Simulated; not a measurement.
# Ba3Ca2Cl2O5, a composed functional: a self-consistent calculation at fixed positions

Program: an electronic-structure code (development build), plane waves with its own PAW datasets. The cell is a known structure type with other elements put in, at an estimated volume. It was generated, and needn't be a real material.

## Input

Lengths are in Å, energies in eV and positions fractional. Keys for the starting density, mixing and convergence are left out.

```yaml
crystal:
  lattice:
    - [0.0, 4.19941, 0.0]
    - [4.19941, 0.0, 0.0]
    - [2.099705, 2.099705, -12.357125]
  atoms:
    - { symbol: Ba, position: [0.5, 0.5, 0.0] }
    - { symbol: Ba, position: [0.3386, 0.3386, 0.3228] }
    - { symbol: Ba, position: [0.6614, 0.6614, 0.6772] }
    - { symbol: Ca, position: [0.0822, 0.0822, 0.8356] }
    - { symbol: Ca, position: [0.9178, 0.9178, 0.1644] }
    - { symbol: Cl, position: [0.2053, 0.2053, 0.5894] }
    - { symbol: Cl, position: [0.7947, 0.7947, 0.4106] }
    - { symbol: O, position: [0.594, 0.094, 0.812] }
    - { symbol: O, position: [0.094, 0.594, 0.812] }
    - { symbol: O, position: [0.406, 0.906, 0.188] }
    - { symbol: O, position: [0.906, 0.406, 0.188] }
    - { symbol: O, position: [0.0, 0.0, 0.0] }
kpoints:
  mp_grid: { grid: [4, 4, 2], shift: [0.5, 0.5, 0.5] }
magnetization:
  spin_polarized: false
scf:
  occupations: { method: fermi_dirac }
  lower_state_search: "off"
hamiltonian:
  pseudopotentials: { kind: paw }
  xc: { exchange: r2scan, correlation: pbesol }
basis:
  ecutwfc: 500
```

## Result

- Free energy: -26613.9949 eV per cell, -2217.8329 eV per atom (its zero depends on the PAW datasets)
- Energy extrapolated to zero smearing: -26613.8042 eV per cell
- Valence electrons: 94
- k-points at the start of the run: 10
- Spin: not polarised

Electrons near each atom are the smooth valence density's integral over a sphere (radii in Å: Ba 1.40, Ca 1.40, Cl 1.28, O 0.95). The spheres may overlap, only waves up to 11 Å⁻¹ are summed, and the values aren't ionic charges.

| Atom | Electrons |
|---|---|
| Ba 1 | 7.31 |
| Ba 2 | 7.41 |
| Ba 3 | 7.41 |
| Ca 4 | 9.29 |
| Ca 5 | 9.29 |
| Cl 6 | 6.30 |
| Cl 7 | 6.30 |
| O 8 | 5.65 |
| O 9 | 5.65 |
| O 10 | 5.65 |
| O 11 | 5.65 |
| O 12 | 5.71 |

Long-wave Fourier components of the smooth valence density, as its integral over the cell times exp(-iG·r), in electrons:

| h k l | d, Å | Re | Im |
|---|---|---|---|
| 0 0 1 | 12.357 | 14.4 | 0.00 |
| 0 0 2 | 6.179 | -15.1 | 0.00 |
| 0 1 0 | 4.140 | 9.42 | 0.00 |
| 0 1 1 | 4.140 | 9.42 | 0.00 |
| 1 0 0 | 4.140 | 9.42 | 0.00 |
| 1 0 1 | 4.140 | 9.42 | 0.00 |
| 0 0 3 | 4.119 | -11.4 | 0.00 |
| 0 1 2 | 3.741 | 3.46 | 0.00 |
| 0 1 -1 | 3.741 | 3.46 | 0.00 |
| 1 0 2 | 3.741 | 3.46 | 0.00 |
| 1 0 -1 | 3.741 | 3.46 | 0.00 |
| 0 1 3 | 3.200 | -4.28 | 0.00 |
| 0 1 -2 | 3.200 | -4.28 | 0.00 |
| 1 0 3 | 3.200 | -4.28 | 0.00 |

This state isn't known to be the ground state.
